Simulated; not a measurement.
# Se2U2, PBE: a self-consistent calculation at fixed positions

Program: an electronic-structure code (development build), plane waves with its own PAW datasets. The cell matches entry 1538957 of the Crystallography Open Database, at 1.029 times its volume per atom.

## Input

Lengths are in Å, energies in eV and positions fractional. Keys for the starting density, mixing and convergence are left out.

```yaml
crystal:
  lattice:
    - [0.0, 2.89767198, 2.89767198]
    - [2.89767198, 0.0, 2.89767198]
    - [5.79534397, 5.79534397, 0.0]
  atoms:
    - { symbol: Se, position: [0.0, 0.0, 0.0] }
    - { symbol: Se, position: [0.0, 0.0, 0.5] }
    - { symbol: U, position: [0.5, 0.5, 0.25] }
    - { symbol: U, position: [0.5, 0.5, 0.75] }
kpoints:
  mp_grid: { grid: [5, 5, 3], shift: [0.0, 0.0, 0.5] }
magnetization:
  spin_polarized: true
scf:
  occupations: { method: gaussian, width: 0.0132 }
hamiltonian:
  pseudopotentials: { kind: paw }
  xc: pbe
basis:
  ecutwfc: 420
```

## Result

- Free energy: -39123.1627 eV per cell, -9780.7907 eV per atom (its zero depends on the PAW datasets)
- Energy extrapolated to zero smearing: -39123.1623 eV per cell
- Valence electrons: 60
- k-points at the start of the run: 24
- Spin: collinear
- Total spin moment of the cell: about 5.4 μB

Electrons near each atom are the smooth valence density's integral over a sphere (radii in Å: Se 1.40, U 1.40). The spheres may overlap, only waves up to 11 Å⁻¹ are summed, and the values aren't ionic charges. The spin moments are the program's own, from other spheres that don't overlap.

| Atom | Electrons | Spin moment, μB |
|---|---|---|
| Se 1 | 15.28 | -0.04 |
| Se 2 | 15.28 | -0.04 |
| U 3 | 10.90 | 2.24 |
| U 4 | 10.90 | 2.24 |

Long-wave Fourier components of the smooth valence density, as the integral over the cell of the density times exp(-iG·r), in electrons:

| h k l | d, Å | Re | Im |
|---|---|---|---|
| 0 0 2 | 3.346 | 10.3 | 0.00 |
| 0 1 0 | 3.346 | 10.3 | 0.00 |
| 1 0 0 | 3.346 | 10.3 | 0.00 |
| 1 1 2 | 3.346 | 10.3 | 0.00 |
| 0 1 2 | 2.898 | 31.6 | 0.00 |
| 1 0 2 | 2.898 | 31.6 | 0.00 |
| 1 1 0 | 2.898 | 31.6 | 0.00 |
| 0 1 -2 | 2.049 | 20.5 | 0.00 |
| 1 0 -2 | 2.049 | 20.5 | 0.00 |
| 1 1 4 | 2.049 | 20.5 | 0.00 |
| 1 2 2 | 2.049 | 20.5 | 0.00 |
| 1 -1 0 | 2.049 | 20.5 | 0.00 |
| 2 1 2 | 2.049 | 20.5 | 0.00 |
| 0 1 4 | 1.747 | 11.0 | 0.00 |

This state isn't known to be the ground state. An open f shell has many self-consistent states, and a run often ends in a higher one.
